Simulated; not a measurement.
# F4Ni2, PBE0: a self-consistent calculation at fixed positions

Program: an electronic-structure code (development build), plane waves with its own PAW datasets. The cell matches entry 2100984 of the Crystallography Open Database, at 0.972 times its volume per atom.

## Input

Lengths are in Å, energies in eV and positions fractional. Keys for the starting density, mixing and convergence are left out.

```yaml
crystal:
  lattice:
    - [4.60522949, 0.0, 0.0]
    - [0.0, 4.60522949, 0.0]
    - [0.0, 0.0, 3.05410794]
  atoms:
    - { symbol: F, position: [0.30369, 0.30369, 0.0], spin: 0.0 }
    - { symbol: F, position: [0.19631, 0.80369, 0.5], spin: 0.0 }
    - { symbol: F, position: [0.69631, 0.69631, 0.0], spin: 0.0 }
    - { symbol: F, position: [0.80369, 0.19631, 0.5], spin: 0.0 }
    - { symbol: Ni, position: [0.0, 0.0, 0.0], spin: 2.0 }
    - { symbol: Ni, position: [0.5, 0.5, 0.5], spin: 2.0 }
kpoints:
  mp_grid: { grid: [2, 2, 4], shift: [0, 0, 0] }
magnetization:
  spin_polarized: true
scf:
  occupations: { method: gaussian, width: 0.0107 }
  lower_state_search: full
hamiltonian:
  pseudopotentials: { kind: paw }
  xc: pbe0
basis:
  ecutwfc: 420
```

## Result

The hybrid ran on the mesh above. Its free energy and density were then corrected to a 4×4×6 mesh, by adding the change that a PBE run showed between the two meshes.

- Free energy: -14911.9304 eV per cell, -2485.3217 eV per atom (its zero depends on the PAW datasets)
- Valence electrons: 64
- Spin: collinear
- Total spin moment of the cell: about 0.0 μB

Electrons near each atom are the smooth valence density's integral over a sphere (radii in Å: F 0.96, Ni 1.38). The spheres may overlap, only waves up to 11 Å⁻¹ are summed, and the values aren't ionic charges. The spin moments are the program's own, from other spheres that don't overlap.

| Atom | Electrons | Spin moment, μB |
|---|---|---|
| F 1 | 6.79 | 0.03 |
| F 2 | 6.79 | -0.03 |
| F 3 | 6.79 | 0.03 |
| F 4 | 6.79 | -0.03 |
| Ni 5 | 17.68 | -1.75 |
| Ni 6 | 17.68 | 1.75 |

Long-wave Fourier components of the smooth valence density, as its integral over the cell times exp(-iG·r), in electrons:

| h k l | d, Å | Re | Im |
|---|---|---|---|
| 1 1 0 | 3.256 | 30.2 | 0.00 |
| 1 -1 0 | 3.256 | 30.2 | 0.00 |
| 0 1 1 | 2.545 | 18.1 | 0.00 |
| 0 1 -1 | 2.545 | 18.1 | 0.00 |
| 1 0 1 | 2.545 | 18.1 | 0.00 |
| 1 0 -1 | 2.545 | 18.1 | 0.00 |
| 0 2 0 | 2.303 | 8.98 | 0.00 |
| 2 0 0 | 2.303 | 8.98 | 0.00 |
| 1 1 1 | 2.228 | -15.9 | 0.00 |
| 1 1 -1 | 2.228 | -15.9 | 0.00 |
| 1 -1 1 | 2.228 | 15.9 | 0.00 |
| 1 -1 -1 | 2.228 | 15.9 | 0.00 |
| 1 2 0 | 2.059 | 9.76 | 0.00 |
| 1 -2 0 | 2.059 | -9.76 | 0.00 |

This state isn't known to be the ground state.
